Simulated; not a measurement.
# Pt4Eu2Si4, PBE +U: a self-consistent calculation at fixed positions

Program: an electronic-structure code (development build), plane waves with its own PAW datasets. The cell is a known structure type with other elements put in, at an estimated volume. It was generated, and needn't be a real material.

## Input

Lengths are in Å, energies in eV and positions fractional. Keys for the starting density, mixing and convergence are left out.

```yaml
crystal:
  lattice:
    - [2.17853965, 6.53561795, -5.10714242]
    - [4.3570783, 0.0, 0.0]
    - [-2.17853965, 2.17853865, 5.10714242]
  atoms:
    - { symbol: Pt, position: [0.125, 0.25, 0.625] }
    - { symbol: Pt, position: [0.625, 0.25, 0.125] }
    - { symbol: Pt, position: [0.375, 0.75, 0.875] }
    - { symbol: Pt, position: [0.875, 0.75, 0.375] }
    - { symbol: Eu, position: [0.0, 0.0, 0.0], spin: 7.0 }
    - { symbol: Eu, position: [0.5, 0.0, 0.5], spin: 7.0 }
    - { symbol: Si, position: [0.3125, 0.375, 0.0625] }
    - { symbol: Si, position: [0.8125, 0.375, 0.5625] }
    - { symbol: Si, position: [0.1875, 0.625, 0.4375] }
    - { symbol: Si, position: [0.6875, 0.625, 0.9375] }
kpoints:
  mp_grid: { grid: [3, 5, 4], shift: [0.5, 0.0, 0.0] }
magnetization:
  spin_polarized: true
scf:
  occupations: { method: fermi_dirac }
hamiltonian:
  pseudopotentials: { kind: paw }
  xc: pbe
  hubbard:
    projectors: all-electron-ortho-atomic
    sites: [{ species: Eu, l: f, u_eff: 5.31 }]
basis:
  ecutwfc: 420
```

## Result

- Free energy: -70176.4867 eV per cell, -7017.6487 eV per atom (its zero depends on the PAW datasets)
- Energy extrapolated to zero smearing: -70176.3894 eV per cell
- Valence electrons: 122
- k-points at the start of the run: 31
- Spin: collinear
- Total spin moment of the cell: about 14.2 μB

Electrons near each atom are the smooth valence density's integral over a sphere (radii in Å: Pt 1.40, Eu 1.40, Si 1.40). The spheres may overlap, only waves up to 11 Å⁻¹ are summed, and the values aren't ionic charges. The spin moments are the program's own, from other spheres that don't overlap.

| Atom | Electrons | Spin moment, μB |
|---|---|---|
| Pt 1 | 17.05 | 0.01 |
| Pt 2 | 17.05 | 0.01 |
| Pt 3 | 17.05 | 0.01 |
| Pt 4 | 17.05 | 0.01 |
| Eu 5 | 14.86 | 6.91 |
| Eu 6 | 14.86 | 6.91 |
| Si 7 | 3.50 | 0.00 |
| Si 8 | 3.50 | 0.00 |
| Si 9 | 3.50 | 0.00 |
| Si 10 | 3.50 | 0.00 |

Long-wave Fourier components of the smooth valence density, as its integral over the cell times exp(-iG·r), in electrons:

| h k l | d, Å | Re | Im |
|---|---|---|---|
| 1 0 -1 | 5.107 | -32.7 | 0.00 |
| 2 0 0 | 4.008 | 18.6 | 0.00 |
| 0 1 0 | 4.008 | 18.6 | 0.00 |
| 1 1 -1 | 4.008 | 18.6 | 0.00 |
| 1 0 1 | 4.008 | 18.6 | 0.00 |
| 1 -1 1 | 3.081 | -20.0 | 0.00 |
| 2 1 0 | 3.081 | -20.0 | 0.00 |
| 3 0 -1 | 2.683 | 19.5 | 0.00 |
| 2 1 -2 | 2.683 | 19.5 | 0.00 |
| 1 -1 -1 | 2.683 | 19.5 | 0.00 |
| 0 0 2 | 2.683 | 19.5 | 0.00 |
| 2 -1 0 | 2.638 | 55.2 | 0.00 |
| 3 1 -1 | 2.638 | 55.2 | 0.00 |
| 0 1 -2 | 2.638 | 55.2 | 0.00 |

This state isn't known to be the ground state.
